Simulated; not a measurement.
# Rb2C2Pt6, a composed functional: a self-consistent calculation at fixed positions

Program: an electronic-structure code (development build), plane waves with its own PAW datasets. The cell is a known structure type with other elements put in, at an estimated volume. It was generated, and needn't be a real material.

## Input

Lengths are in Å, energies in eV and positions fractional. Keys for the starting density, mixing and convergence are left out.

```yaml
crystal:
  lattice:
    - [6.205791, 0.0, 0.0]
    - [-3.102895, 5.374372, 0.0]
    - [-3.102895, 1.791457, 6.782877]
  atoms:
    - { symbol: Rb, position: [0.0, 0.0, 0.0] }
    - { symbol: Rb, position: [0.5, 0.5, 0.5] }
    - { symbol: C, position: [0.25, 0.75, 0.75] }
    - { symbol: C, position: [0.75, 0.25, 0.25] }
    - { symbol: Pt, position: [0.5192, 0.75, 0.75] }
    - { symbol: Pt, position: [0.25, 0.0192, 0.75] }
    - { symbol: Pt, position: [0.9808, 0.4808, 0.75] }
    - { symbol: Pt, position: [0.4808, 0.25, 0.25] }
    - { symbol: Pt, position: [0.75, 0.9808, 0.25] }
    - { symbol: Pt, position: [0.0192, 0.5192, 0.25] }
kpoints:
  mp_grid: { grid: [4, 4, 3], shift: [0.5, 0.5, 0.0] }
magnetization:
  spin_polarized: false
scf:
  occupations: { method: fermi_dirac }
  lower_state_search: "off"
hamiltonian:
  pseudopotentials: { kind: paw }
  xc: { exchange: { b88: 0.11, pbe: 0.89 }, correlation: lda }
basis:
  ecutwfc: 420
```

## Result

- Free energy: -82832.2557 eV per cell, -8283.2256 eV per atom (its zero depends on the PAW datasets)
- Energy extrapolated to zero smearing: -82832.1660 eV per cell
- Valence electrons: 134
- k-points at the start of the run: 16
- Spin: not polarised

Electrons near each atom are the smooth valence density's integral over a sphere (radii in Å: Rb 1.40, C 1.06, Pt 1.40). The spheres may overlap, only waves up to 11 Å⁻¹ are summed, and the values aren't ionic charges.

| Atom | Electrons |
|---|---|
| Rb 1 | 7.72 |
| Rb 2 | 7.72 |
| C 3 | 5.57 |
| C 4 | 5.57 |
| Pt 5 | 17.45 |
| Pt 6 | 17.45 |
| Pt 7 | 17.45 |
| Pt 8 | 17.45 |
| Pt 9 | 17.45 |
| Pt 10 | 17.45 |

Long-wave Fourier components of the smooth valence density, as its integral over the cell times exp(-iG·r), in electrons:

| h k l | d, Å | Re | Im |
|---|---|---|---|
| 0 1 1 | 4.752 | -16.0 | 0.00 |
| 1 0 -1 | 4.752 | -16.0 | 0.00 |
| 1 -1 0 | 4.752 | -16.0 | 0.00 |
| 0 1 -1 | 3.695 | 35.5 | 0.00 |
| 1 -1 -2 | 3.695 | 35.5 | 0.00 |
| 1 0 1 | 3.695 | 35.5 | 0.00 |
| 0 0 2 | 3.391 | -67.4 | 0.00 |
| 1 -2 -1 | 3.103 | -13.7 | 0.00 |
| 1 1 0 | 3.103 | -13.7 | 0.00 |
| 2 -1 -1 | 3.103 | -13.7 | 0.00 |
| 1 -2 0 | 2.822 | 45.5 | 0.00 |
| 1 1 1 | 2.822 | 45.5 | 0.00 |
| 1 1 -1 | 2.822 | -45.5 | 0.00 |
| 1 -2 -2 | 2.822 | -45.5 | 0.00 |

This state isn't known to be the ground state.
